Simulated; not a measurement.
# I2PH2, a composed functional: a self-consistent calculation at fixed positions

Program: an electronic-structure code (development build), plane waves with its own PAW datasets. The cell is a known structure type with other elements put in, at an estimated volume. It was generated, and needn't be a real material.

## Input

Lengths are in Å, energies in eV and positions fractional. Keys for the starting density, mixing and convergence are left out.

```yaml
crystal:
  lattice:
    - [-3.846652, 0.0, 2.488412]
    - [3.846652, 0.0, 2.488412]
    - [0.0, 6.818711, 2.488412]
  atoms:
    - { symbol: I, position: [0.10695, 0.10695, 0.27046] }
    - { symbol: I, position: [0.37741, 0.37741, 0.72954] }
    - { symbol: P, position: [0.99674, 0.99674, 0.0] }
    - { symbol: H, position: [0.76458, 0.98842, 0.0] }
    - { symbol: H, position: [0.98842, 0.76458, 0.0] }
kpoints:
  mp_grid: { grid: [5, 5, 3], shift: [0.0, 0.0, 0.5] }
magnetization:
  spin_polarized: false
scf:
  occupations: { method: fermi_dirac }
  lower_state_search: "off"
hamiltonian:
  pseudopotentials: { kind: paw }
  xc: { exchange: r2scan, correlation: pbe }
basis:
  ecutwfc: 500
```

## Result

- Free energy: -15838.7044 eV per cell, -3167.7409 eV per atom (its zero depends on the PAW datasets)
- Energy extrapolated to zero smearing: -15838.6645 eV per cell
- Valence electrons: 41
- k-points at the start of the run: 24
- Spin: not polarised

Electrons near each atom are the smooth valence density's integral over a sphere (radii in Å: I 1.40, P 1.39, H 0.66). The spheres may overlap, only waves up to 11 Å⁻¹ are summed, and the values aren't ionic charges.

| Atom | Electrons |
|---|---|
| I 1 | 15.27 |
| I 2 | 15.27 |
| P 3 | 6.28 |
| H 4 | 1.12 |
| H 5 | 1.12 |

Long-wave Fourier components of the smooth valence density, as its integral over the cell times exp(-iG·r), in electrons:

| h k l | d, Å | Re | Im |
|---|---|---|---|
| 0 0 1 | 6.819 | 1.91 | 0.00 |
| 0 1 0 | 3.995 | 4.37 | -15.4 |
| 0 1 1 | 3.995 | 4.36 | -15.4 |
| 1 0 0 | 3.995 | 4.37 | -15.4 |
| 1 0 1 | 3.995 | 4.36 | -15.4 |
| 1 -1 0 | 3.847 | 27.1 | 0.00 |
| 0 0 2 | 3.409 | -18.0 | 0.00 |
| 1 -1 1 | 3.350 | -0.30 | 0.00 |
| 1 -1 -1 | 3.350 | -0.30 | 0.00 |
| 0 1 2 | 3.076 | 1.68 | 17.9 |
| 0 1 -1 | 3.076 | 1.68 | 17.9 |
| 1 0 2 | 3.076 | 1.68 | 17.9 |
| 1 0 -1 | 3.076 | 1.68 | 17.9 |
| 1 -1 2 | 2.551 | -15.2 | 0.00 |

This state isn't known to be the ground state.
